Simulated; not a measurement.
# Sb4Cu2Pr2, PBE: a self-consistent calculation at fixed positions

Program: an electronic-structure code (development build), plane waves with its own PAW datasets. The cell is strained, with displaced atoms. It was generated, and needn't be a real material.

## Input

Lengths are in Å, energies in eV and positions fractional. Keys for the starting density, mixing and convergence are left out.

```yaml
crystal:
  lattice:
    - [4.431148, 0.0067, 0.010742]
    - [0.0067, 4.435841, 0.000218]
    - [0.025358, 0.000515, 10.480004]
  atoms:
    - { symbol: Sb, position: [0.254197, 0.251089, 0.65959] }
    - { symbol: Sb, position: [0.746173, 0.740472, 0.341181] }
    - { symbol: Cu, position: [0.737178, 0.265964, 0.993475], spin: 1.0 }
    - { symbol: Cu, position: [0.248698, 0.777772, 0.990044], spin: -1.0 }
    - { symbol: Pr, position: [0.238626, 0.233979, 0.255274], spin: 2.0 }
    - { symbol: Pr, position: [0.739094, 0.75264, 0.747856], spin: -2.0 }
    - { symbol: Sb, position: [0.723912, 0.248824, 0.494132] }
    - { symbol: Sb, position: [0.242653, 0.743361, 0.497646] }
kpoints:
  mp_grid: { grid: [4, 4, 2], shift: [0.0, 0.5, 0.5] }
magnetization:
  spin_polarized: true
scf:
  occupations: { method: cold, width: 0.2611 }
hamiltonian:
  pseudopotentials: { kind: paw }
  xc: pbe
basis:
  ecutwfc: 420
```

## Result

- Free energy: -53052.9974 eV per cell, -6631.6247 eV per atom (its zero depends on the PAW datasets)
- Energy extrapolated to zero smearing: -53052.9902 eV per cell
- Valence electrons: 124
- k-points at the start of the run: 16
- Spin: collinear
- Total spin moment of the cell: about 0.0 μB

Electrons near each atom are the smooth valence density's integral over a sphere (radii in Å: Sb 1.40, Cu 1.40, Pr 1.40). The spheres may overlap, only waves up to 11 Å⁻¹ are summed, and the values aren't ionic charges. The spin moments are the program's own, from other spheres that don't overlap.

| Atom | Electrons | Spin moment, μB |
|---|---|---|
| Sb 1 | 13.33 | 0.01 |
| Sb 2 | 13.41 | -0.01 |
| Cu 3 | 18.05 | 0.00 |
| Cu 4 | 18.06 | 0.00 |
| Pr 5 | 10.45 | 2.25 |
| Pr 6 | 10.44 | -2.24 |
| Sb 7 | 13.42 | 0.00 |
| Sb 8 | 13.41 | 0.00 |

Long-wave Fourier components of the smooth valence density, as its integral over the cell times exp(-iG·r), in electrons:

| h k l | d, Å | Re | Im |
|---|---|---|---|
| 0 0 1 | 10.480 | -7.28 | 1.23 |
| 0 0 2 | 5.240 | 29.6 | 5.29 |
| 0 1 0 | 4.436 | 1.07 | -0.16 |
| 1 0 0 | 4.431 | -3.11 | -0.21 |
| 1 0 1 | 4.088 | 3.68 | -0.89 |
| 0 1 1 | 4.085 | 4.04 | -0.11 |
| 0 1 -1 | 4.085 | -0.17 | 0.02 |
| 1 0 -1 | 4.074 | -2.92 | 1.36 |
| 0 0 3 | 3.493 | 31.7 | 3.08 |
| 1 0 2 | 3.392 | -18.7 | -0.17 |
| 0 1 2 | 3.386 | -16.8 | -0.38 |
| 0 1 -2 | 3.385 | 17.4 | 0.06 |
| 1 0 -2 | 3.375 | 14.6 | 0.07 |
| 1 1 0 | 3.140 | 17.5 | -2.17 |

This state isn't known to be the ground state. An open f shell has many self-consistent states, and a run often ends in a higher one.
